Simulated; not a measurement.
# Sr2As2Se2, PBE: a self-consistent calculation at fixed positions

Program: an electronic-structure code (development build), plane waves with its own PAW datasets. The cell is a known structure type with other elements put in, then strained and with its atoms displaced. It was generated, and needn't be a real material.

## Input

Lengths are in Å, energies in eV and positions fractional. Keys for the starting density, mixing and convergence are left out.

```yaml
crystal:
  lattice:
    - [-0.046757, 5.563231, 0.02935]
    - [3.814823, -0.031827, -0.014993]
    - [1.910877, 2.729934, -6.672924]
  atoms:
    - { symbol: Sr, position: [0.118292, 0.612821, 0.761414] }
    - { symbol: Sr, position: [0.904868, 0.401108, 0.231425] }
    - { symbol: As, position: [0.260288, 0.97985, 0.993013] }
    - { symbol: As, position: [0.740744, 0.001724, 0.996209] }
    - { symbol: Se, position: [0.278185, 0.283645, 0.436979] }
    - { symbol: Se, position: [0.703191, 0.713692, 0.578541] }
kpoints:
  mp_grid: { grid: [4, 5, 3], shift: [0.0, 0.5, 0.0] }
magnetization:
  spin_polarized: false
scf:
  occupations: { method: fermi_dirac }
  lower_state_search: "off"
hamiltonian:
  pseudopotentials: { kind: paw }
  xc: pbe
basis:
  ecutwfc: 420
```

## Result

- Free energy: -27739.5763 eV per cell, -4623.2627 eV per atom (its zero depends on the PAW datasets)
- Energy extrapolated to zero smearing: -27739.4531 eV per cell
- Valence electrons: 82
- k-points at the start of the run: 31
- Spin: not polarised

Electrons near each atom are the smooth valence density's integral over a sphere (radii in Å: Sr 1.40, As 1.40, Se 1.40). The spheres may overlap, only waves up to 11 Å⁻¹ are summed, and the values aren't ionic charges.

| Atom | Electrons |
|---|---|
| Sr 1 | 8.34 |
| Sr 2 | 8.29 |
| As 3 | 14.05 |
| As 4 | 13.98 |
| Se 5 | 14.89 |
| Se 6 | 14.85 |

Long-wave Fourier components of the smooth valence density, as its integral over the cell times exp(-iG·r), in electrons:

| h k l | d, Å | Re | Im |
|---|---|---|---|
| 0 0 1 | 6.680 | 2.37 | 2.26 |
| 1 0 0 | 5.154 | 3.44 | -1.26 |
| 1 0 1 | 5.116 | 3.05 | -0.59 |
| 0 1 1 | 3.675 | 8.98 | 2.44 |
| 0 1 0 | 3.660 | 8.05 | 1.66 |
| 1 0 -1 | 3.494 | 7.40 | 2.21 |
| 1 0 2 | 3.459 | 6.43 | -0.42 |
| 0 0 2 | 3.340 | 25.7 | -0.44 |
| 1 -1 0 | 3.171 | 9.95 | 1.57 |
| 1 1 1 | 3.122 | 13.2 | 1.35 |
| 0 1 2 | 2.908 | 38.3 | 1.29 |
| 0 1 -1 | 2.886 | 37.2 | 0.93 |
| 1 -1 -1 | 2.878 | -22.3 | -1.60 |
| 1 -1 1 | 2.850 | -22.2 | 0.02 |

This state isn't known to be the ground state.
